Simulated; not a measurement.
# MnCu3N, r2SCAN: a self-consistent calculation at fixed positions

Program: an electronic-structure code (development build), plane waves with its own PAW datasets. The cell is a known structure type with other elements put in, then strained and with its atoms displaced. It was generated, and needn't be a real material.

## Input

Lengths are in Å, energies in eV and positions fractional. Keys for the starting density, mixing and convergence are left out.

```yaml
crystal:
  lattice:
    - [3.850944, 0.12642, 0.027759]
    - [0.12642, 3.698111, -0.002595]
    - [0.027759, -0.002595, 3.731713]
  atoms:
    - { symbol: Mn, position: [0.984212, 0.978032, 0.950295], spin: 4.5 }
    - { symbol: Cu, position: [0.040972, 0.453552, 0.539243], spin: 1.0 }
    - { symbol: Cu, position: [0.508615, 0.002995, 0.468104], spin: 1.0 }
    - { symbol: Cu, position: [0.520447, 0.52381, 0.006503], spin: 1.0 }
    - { symbol: "N", position: [0.51105, 0.464501, 0.490734] }
kpoints:
  mp_grid: { grid: [5, 5, 5], shift: [0.0, 0.0, 0.5] }
magnetization:
  spin_polarized: true
scf:
  occupations: { method: gaussian, width: 0.0142 }
hamiltonian:
  pseudopotentials: { kind: paw }
  xc: r2scan
basis:
  ecutwfc: 500
```

## Result

- Free energy: -24179.6745 eV per cell, -4835.9349 eV per atom (its zero depends on the PAW datasets)
- Energy extrapolated to zero smearing: -24179.6744 eV per cell
- Valence electrons: 77
- k-points at the start of the run: 63
- Spin: collinear
- Total spin moment of the cell: about 4.2 μB

Electrons near each atom are the smooth valence density's integral over a sphere (radii in Å: Mn 1.40, Cu 1.40, N 1.02). The spheres may overlap, only waves up to 11 Å⁻¹ are summed, and the values aren't ionic charges. The spin moments are the program's own, from other spheres that don't overlap.

| Atom | Electrons | Spin moment, μB |
|---|---|---|
| Mn 1 | 14.40 | 3.71 |
| Cu 2 | 19.42 | 0.10 |
| Cu 3 | 19.68 | 0.08 |
| Cu 4 | 19.49 | 0.09 |
| N 5 | 5.29 | 0.09 |

Long-wave Fourier components of the smooth valence density, as its integral over the cell times exp(-iG·r), in electrons:

| h k l | d, Å | Re | Im |
|---|---|---|---|
| 1 0 0 | 3.844 | -8.46 | 0.28 |
| 0 0 1 | 3.731 | -7.78 | 3.45 |
| 0 1 0 | 3.692 | -7.17 | -1.72 |
| 1 1 0 | 2.757 | -1.89 | -0.51 |
| 1 0 1 | 2.697 | -0.14 | 14.9 |
| 1 0 -1 | 2.658 | -1.79 | -4.55 |
| 0 1 -1 | 2.627 | -2.91 | 10.3 |
| 0 1 1 | 2.622 | -1.80 | 5.72 |
| 1 -1 0 | 2.578 | 0.66 | 6.61 |
| 1 1 1 | 2.227 | 40.6 | -1.11 |
| 1 1 -1 | 2.208 | 41.2 | -3.65 |
| 1 -1 1 | 2.132 | 37.4 | -4.09 |
| 1 -1 -1 | 2.110 | 39.9 | -7.47 |
| 2 0 0 | 1.922 | 40.2 | -8.28 |

This state isn't known to be the ground state.
